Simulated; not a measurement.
# GeBi2O4Yb, r2SCAN: a self-consistent calculation at fixed positions

Program: an electronic-structure code (development build), plane waves with its own PAW datasets. The cell is a known structure type with other elements put in, then strained and with its atoms displaced. It was generated, and needn't be a real material.

## Input

Lengths are in Å, energies in eV and positions fractional. Keys for the starting density, mixing and convergence are left out.

```yaml
crystal:
  lattice:
    - [3.682411, -0.011232, 0.023817]
    - [-0.011232, 3.763988, 0.021199]
    - [0.055101, 0.049044, 8.557878]
  atoms:
    - { symbol: Ge, position: [0.032051, 0.028057, 0.505389] }
    - { symbol: Bi, position: [0.549938, 0.516799, 0.736398] }
    - { symbol: Bi, position: [0.483643, 0.457235, 0.263866] }
    - { symbol: O, position: [0.497352, 0.067093, 0.865946] }
    - { symbol: O, position: [0.056075, 0.461402, 0.860736] }
    - { symbol: O, position: [0.455025, 0.959259, 0.162533] }
    - { symbol: O, position: [0.977678, 0.524911, 0.161177] }
    - { symbol: Yb, position: [0.013675, 0.979393, 0.022152] }
kpoints:
  mp_grid: { grid: [5, 5, 2], shift: [0.0, 0.5, 0.0] }
magnetization:
  spin_polarized: false
scf:
  occupations: { method: fermi_dirac }
  lower_state_search: standard
hamiltonian:
  pseudopotentials: { kind: paw }
  xc: r2scan
basis:
  ecutwfc: 500
```

## Result

- Free energy: -45203.4321 eV per cell, -5650.4290 eV per atom (its zero depends on the PAW datasets)
- Energy extrapolated to zero smearing: -45203.3089 eV per cell
- Valence electrons: 92
- k-points at the start of the run: 26
- Spin: not polarised

Electrons near each atom are the smooth valence density's integral over a sphere (radii in Å: Ge 1.40, Bi 1.40, O 0.95, Yb 1.40). The spheres may overlap, only waves up to 11 Å⁻¹ are summed, and the values aren't ionic charges.

| Atom | Electrons |
|---|---|
| Ge 1 | 12.63 |
| Bi 2 | 12.99 |
| Bi 3 | 13.21 |
| O 4 | 5.80 |
| O 5 | 5.80 |
| O 6 | 5.93 |
| O 7 | 5.92 |
| Yb 8 | 22.51 |

Long-wave Fourier components of the smooth valence density, as its integral over the cell times exp(-iG·r), in electrons:

| h k l | d, Å | Re | Im |
|---|---|---|---|
| 0 0 1 | 8.557 | 20.5 | -3.72 |
| 0 0 2 | 4.279 | 3.15 | -5.00 |
| 0 1 0 | 3.764 | 9.81 | -2.26 |
| 1 0 0 | 3.682 | 10.2 | -4.27 |
| 0 1 1 | 3.460 | 9.91 | 0.57 |
| 0 1 -1 | 3.431 | 7.57 | 5.77 |
| 1 0 1 | 3.398 | 5.73 | -3.02 |
| 1 0 -1 | 3.366 | 11.6 | 0.88 |
| 0 0 3 | 2.852 | -6.85 | -1.61 |
| 0 1 2 | 2.842 | 44.3 | -3.99 |
| 0 1 -2 | 2.810 | 33.1 | 6.02 |
| 1 0 2 | 2.809 | 39.0 | -9.53 |
| 1 0 -2 | 2.773 | 36.5 | 1.40 |
| 1 -1 0 | 2.640 | 21.6 | -6.74 |

This state isn't known to be the ground state.
